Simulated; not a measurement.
# Sn4Mn11N4, a composed functional: a self-consistent calculation at fixed positions

Program: an electronic-structure code (development build), plane waves with its own PAW datasets. The cell is a crystal's, with a point defect. It was generated, and needn't be a real material.

## Input

Lengths are in Å, energies in eV and positions fractional. Keys for the starting density, mixing and convergence are left out.

```yaml
crystal:
  lattice:
    - [8.268959, 3.972296, -0.049363]
    - [-0.043551, 8.031694, -0.0911]
    - [-0.001907, -0.04555, 4.099661]
  atoms:
    - { symbol: Sn, position: [0.988478, 0.982448, 0.02517] }
    - { symbol: Sn, position: [0.980907, 0.518548, 0.011139] }
    - { symbol: Sn, position: [0.488939, 0.238264, 0.003687] }
    - { symbol: Sn, position: [0.504731, 0.763186, 0.950799] }
    - { symbol: Mn, position: [0.993781, 0.273983, 0.535427] }
    - { symbol: Mn, position: [0.998427, 0.739698, 0.517228] }
    - { symbol: Mn, position: [0.497976, 0.492692, 0.46931] }
    - { symbol: Mn, position: [0.238931, 0.397051, 0.51583] }
    - { symbol: Mn, position: [0.271155, 0.852299, 0.475004] }
    - { symbol: Mn, position: [0.758326, 0.132865, 0.485449] }
    - { symbol: Mn, position: [0.769667, 0.637965, 0.49061] }
    - { symbol: Mn, position: [0.249984, 0.125211, 0.045342] }
    - { symbol: Mn, position: [0.262958, 0.620711, 0.969854] }
    - { symbol: Mn, position: [0.777694, 0.373335, 0.008388] }
    - { symbol: Mn, position: [0.774033, 0.856484, 0.989011] }
    - { symbol: "N", position: [0.25792, 0.107706, 0.536773] }
    - { symbol: "N", position: [0.222691, 0.660126, 0.481699] }
    - { symbol: "N", position: [0.756664, 0.35968, 0.533645] }
    - { symbol: "N", position: [0.753156, 0.864754, 0.501334] }
kpoints:
  mp_grid: { grid: [2, 3, 5], shift: [0.5, 0.0, 0.0] }
magnetization:
  spin_polarized: false
scf:
  occupations: { method: fermi_dirac }
  lower_state_search: "off"
hamiltonian:
  pseudopotentials: { kind: paw }
  xc: { exchange: r2scan, correlation: pbesol }
basis:
  ecutwfc: 500
```

## Result

- Free energy: -68709.4205 eV per cell, -3616.2853 eV per atom (its zero depends on the PAW datasets)
- Energy extrapolated to zero smearing: -68708.8894 eV per cell
- Valence electrons: 241
- k-points at the start of the run: 15
- Spin: not polarised

Electrons near each atom are the smooth valence density's integral over a sphere (radii in Å: Sn 1.40, Mn 1.40, N 1.02). The spheres may overlap, only waves up to 11 Å⁻¹ are summed, and the values aren't ionic charges.

| Atom | Electrons |
|---|---|
| Sn 1 | 12.35 |
| Sn 2 | 12.51 |
| Sn 3 | 12.21 |
| Sn 4 | 12.22 |
| Mn 5 | 14.62 |
| Mn 6 | 15.08 |
| Mn 7 | 14.36 |
| Mn 8 | 14.50 |
| Mn 9 | 15.05 |
| Mn 10 | 14.83 |
| Mn 11 | 15.11 |
| Mn 12 | 14.54 |
| Mn 13 | 14.61 |
| Mn 14 | 14.69 |
| Mn 15 | 14.82 |
| N 16 | 4.79 |
| N 17 | 5.13 |
| N 18 | 5.04 |
| N 19 | 5.01 |

Long-wave Fourier components of the smooth valence density, as its integral over the cell times exp(-iG·r), in electrons:

| h k l | d, Å | Re | Im |
|---|---|---|---|
| 1 0 0 | 8.290 | 20.0 | 2.25 |
| 0 1 0 | 7.258 | -17.5 | 6.98 |
| 1 1 0 | 7.197 | 7.30 | 2.98 |
| 1 -1 0 | 4.576 | 4.70 | -1.07 |
| 2 1 0 | 4.530 | -13.9 | -1.85 |
| 2 0 0 | 4.145 | -34.0 | 21.5 |
| 0 0 1 | 4.099 | -12.1 | 0.09 |
| 1 2 0 | 4.015 | -12.8 | -3.17 |
| 1 0 -1 | 3.676 | -9.71 | -0.04 |
| 1 0 1 | 3.673 | -10.9 | 2.33 |
| 0 2 0 | 3.629 | -18.7 | 2.42 |
| 0 1 -1 | 3.600 | 17.9 | 2.96 |
| 2 2 0 | 3.598 | -8.00 | 4.53 |
| 1 1 -1 | 3.594 | -11.9 | 1.72 |

This state isn't known to be the ground state.
